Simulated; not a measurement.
# V2O4, PBE +U: a self-consistent calculation at fixed positions

Program: an electronic-structure code (development build), plane waves with its own PAW datasets. The cell is a known structure type with other elements put in, at an estimated volume. It was generated, and needn't be a real material.

## Input

Lengths are in Å, energies in eV and positions fractional. Keys for the starting density, mixing and convergence are left out.

```yaml
crystal:
  lattice:
    - [4.54129736, 0.0, 0.0]
    - [0.0, 4.54129736, 0.0]
    - [0.0, 0.0, 2.98522944]
  atoms:
    - { symbol: V, position: [0.0, 0.0, 0.0], spin: 1.0 }
    - { symbol: V, position: [0.5, 0.5, 0.5], spin: 1.0 }
    - { symbol: O, position: [0.304, 0.304, 0.0] }
    - { symbol: O, position: [0.696, 0.696, 0.0] }
    - { symbol: O, position: [0.804, 0.196, 0.5] }
    - { symbol: O, position: [0.196, 0.804, 0.5] }
kpoints:
  mp_grid: { grid: [4, 4, 6], shift: [0.0, 0.0, 0.5] }
magnetization:
  spin_polarized: true
scf:
  occupations: { method: fermi_dirac, width: 0.0268 }
hamiltonian:
  pseudopotentials: { kind: paw }
  xc: pbe
  hubbard:
    projectors: all-electron-ortho-atomic
    sites: [{ species: V, l: d, u_eff: 3.33 }]
basis:
  ecutwfc: 420
```

## Result

- Free energy: -8092.8299 eV per cell, -1348.8050 eV per atom (its zero depends on the PAW datasets)
- Energy extrapolated to zero smearing: -8092.8299 eV per cell
- Valence electrons: 50
- k-points at the start of the run: 18
- Spin: collinear
- Total spin moment of the cell: about 2.0 μB

Electrons near each atom are the smooth valence density's integral over a sphere (radii in Å: V 1.40, O 0.95). The spheres may overlap, only waves up to 11 Å⁻¹ are summed, and the values aren't ionic charges. The spin moments are the program's own, from other spheres that don't overlap.

| Atom | Electrons | Spin moment, μB |
|---|---|---|
| V 1 | 13.04 | 0.89 |
| V 2 | 13.04 | 0.89 |
| O 3 | 5.75 | -0.06 |
| O 4 | 5.75 | -0.06 |
| O 5 | 5.75 | -0.06 |
| O 6 | 5.75 | -0.06 |

Long-wave Fourier components of the smooth valence density, as its integral over the cell times exp(-iG·r), in electrons:

| h k l | d, Å | Re | Im |
|---|---|---|---|
| 1 1 0 | 3.211 | 19.0 | 0.00 |
| 1 -1 0 | 3.211 | 19.0 | 0.00 |
| 0 1 1 | 2.494 | 8.85 | 0.00 |
| 0 1 -1 | 2.494 | 8.85 | 0.00 |
| 1 0 1 | 2.494 | 8.85 | 0.00 |
| 1 0 -1 | 2.494 | 8.85 | 0.00 |
| 0 2 0 | 2.271 | 1.97 | 0.00 |
| 2 0 0 | 2.271 | 1.97 | 0.00 |
| 1 1 1 | 2.186 | -12.0 | 0.00 |
| 1 1 -1 | 2.186 | -12.0 | 0.00 |
| 1 -1 1 | 2.186 | 12.0 | 0.00 |
| 1 -1 -1 | 2.186 | 12.0 | 0.00 |
| 1 2 0 | 2.031 | 7.51 | 0.00 |
| 1 -2 0 | 2.031 | -7.51 | 0.00 |

This state isn't known to be the ground state.
